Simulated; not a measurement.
# Mo2Br2Co2, PBE with spin-orbit coupling: a self-consistent calculation at fixed positions

Program: an electronic-structure code (development build), plane waves with its own PAW datasets. The cell is a known structure type with other elements put in, at an estimated volume. It was generated, and needn't be a real material.

## Input

Lengths are in Å, energies in eV and positions fractional. Keys for the starting density, mixing and convergence are left out.

```yaml
crystal:
  lattice:
    - [5.10719, 0.0, 0.0]
    - [0.0, 4.92095, 0.0]
    - [0.0, 0.0, 8.613805]
  atoms:
    - { symbol: Mo, position: [0.0, 0.0, 0.5498] }
    - { symbol: Mo, position: [0.5, 0.5, 0.4502] }
    - { symbol: Br, position: [0.0, 0.0, 0.0127] }
    - { symbol: Br, position: [0.5, 0.5, 0.9873] }
    - { symbol: Co, position: [0.0, 0.5, 0.2725] }
    - { symbol: Co, position: [0.5, 0.0, 0.7275] }
kpoints:
  mp_grid: { grid: [4, 4, 2], shift: [0.5, 0.0, 0.0] }
magnetization:
  noncollinear: true
  spin_orbit: true
scf:
  occupations: { method: fermi_dirac, width: 0.0247 }
hamiltonian:
  pseudopotentials: { kind: paw_fr }
  xc: pbe
basis:
  ecutwfc: 420
```

## Result

- Free energy: -25718.8445 eV per cell, -4286.4741 eV per atom (its zero depends on the PAW datasets)
- Energy extrapolated to zero smearing: -25718.8226 eV per cell
- Valence electrons: 76
- k-points at the start of the run: 12
- Spin: spinor wavefunctions, with every site's spin moment under 0.01 μB

Electrons near each atom are the smooth valence density's integral over a sphere (radii in Å: Mo 1.40, Br 1.40, Co 1.39). The spheres may overlap, only waves up to 11 Å⁻¹ are summed, and the values aren't ionic charges.

| Atom | Electrons |
|---|---|
| Mo 1 | 11.89 |
| Mo 2 | 11.89 |
| Br 3 | 5.86 |
| Br 4 | 5.86 |
| Co 5 | 15.79 |
| Co 6 | 15.79 |

Long-wave Fourier components of the smooth valence density, as its integral over the cell times exp(-iG·r), in electrons:

| h k l | d, Å | Re | Im |
|---|---|---|---|
| 0 0 1 | 8.614 | -16.3 | 0.00 |
| 1 0 1 | 4.393 | 0.00 | -23.2 |
| 1 0 -1 | 4.393 | 0.00 | 23.2 |
| 0 0 2 | 4.307 | -1.99 | 0.00 |
| 0 1 1 | 4.273 | 0.00 | 33.8 |
| 0 1 -1 | 4.273 | 0.00 | -33.8 |
| 1 1 0 | 3.544 | -2.04 | 0.00 |
| 1 -1 0 | 3.544 | -2.04 | 0.00 |
| 1 0 2 | 3.292 | 0.00 | -2.99 |
| 1 0 -2 | 3.292 | 0.00 | 2.99 |
| 1 1 1 | 3.277 | -5.30 | 0.00 |
| 1 1 -1 | 3.277 | -5.30 | 0.00 |
| 1 -1 1 | 3.277 | -5.30 | 0.00 |
| 1 -1 -1 | 3.277 | -5.30 | 0.00 |

A later search on this cell and these settings reached a state 441 meV per atom lower, so the state above isn't the ground state.
